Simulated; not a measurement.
# Fe2I8, a composed functional: a self-consistent calculation at fixed positions

Program: an electronic-structure code (development build), plane waves with its own PAW datasets. The cell is a known structure type with other elements put in, then strained and with its atoms displaced. It was generated, and needn't be a real material.

## Input

Lengths are in Å, energies in eV and positions fractional. Keys for the starting density, mixing and convergence are left out.

```yaml
crystal:
  lattice:
    - [-4.665888, 4.707612, 4.003733]
    - [4.90826, -4.676847, 4.237843]
    - [4.729159, 4.740118, -3.969696]
  atoms:
    - { symbol: Fe, position: [0.132441, 0.858291, 0.249431] }
    - { symbol: Fe, position: [0.838624, 0.093913, 0.75947] }
    - { symbol: I, position: [0.316209, 0.76159, 0.544631] }
    - { symbol: I, position: [0.791946, 0.729368, 0.430819] }
    - { symbol: I, position: [0.731916, 0.790078, 0.922962] }
    - { symbol: I, position: [0.830383, 0.346489, 0.09691] }
    - { symbol: I, position: [0.639735, 0.200287, 0.45117] }
    - { symbol: I, position: [0.199735, 0.666425, 0.948195] }
    - { symbol: I, position: [0.267339, 0.212926, 0.065268] }
    - { symbol: I, position: [0.195181, 0.270417, 0.547988] }
kpoints:
  mp_grid: { grid: [3, 3, 3], shift: [0.5, 0.0, 0.5] }
magnetization:
  spin_polarized: false
scf:
  occupations: { method: fermi_dirac }
  lower_state_search: "off"
hamiltonian:
  pseudopotentials: { kind: paw }
  xc: { exchange: r2scan, correlation: pbe }
basis:
  ecutwfc: 500
```

## Result

- Free energy: -69184.7050 eV per cell, -6918.4705 eV per atom (its zero depends on the PAW datasets)
- Energy extrapolated to zero smearing: -69184.4557 eV per cell
- Valence electrons: 168
- k-points at the start of the run: 14
- Spin: not polarised

Electrons near each atom are the smooth valence density's integral over a sphere (radii in Å: Fe 1.40, I 1.40). The spheres may overlap, only waves up to 11 Å⁻¹ are summed, and the values aren't ionic charges.

| Atom | Electrons |
|---|---|
| Fe 1 | 14.82 |
| Fe 2 | 14.77 |
| I 3 | 14.96 |
| I 4 | 14.96 |
| I 5 | 14.97 |
| I 6 | 14.96 |
| I 7 | 14.96 |
| I 8 | 14.99 |
| I 9 | 14.94 |
| I 10 | 14.94 |

Long-wave Fourier components of the smooth valence density, as its integral over the cell times exp(-iG·r), in electrons:

| h k l | d, Å | Re | Im |
|---|---|---|---|
| 0 0 1 | 6.786 | -2.15 | -5.08 |
| 1 -1 0 | 6.699 | -4.97 | 2.66 |
| 0 1 0 | 6.440 | 14.3 | 4.47 |
| 1 0 0 | 6.227 | 19.3 | -1.33 |
| 0 1 -1 | 6.185 | -6.69 | -3.71 |
| 1 0 -1 | 6.086 | 20.6 | 3.74 |
| 1 -1 -1 | 4.812 | 39.8 | -2.81 |
| 1 -1 1 | 4.723 | -38.5 | 6.14 |
| 1 1 -1 | 4.116 | 5.93 | -3.44 |
| 0 1 1 | 3.907 | -7.49 | 5.08 |
| 1 -2 0 | 3.863 | 2.28 | 3.17 |
| 1 0 1 | 3.834 | 4.92 | -3.18 |
| 1 -2 1 | 3.784 | 3.50 | 5.86 |
| 0 1 -2 | 3.737 | 14.9 | -6.46 |

This state isn't known to be the ground state.
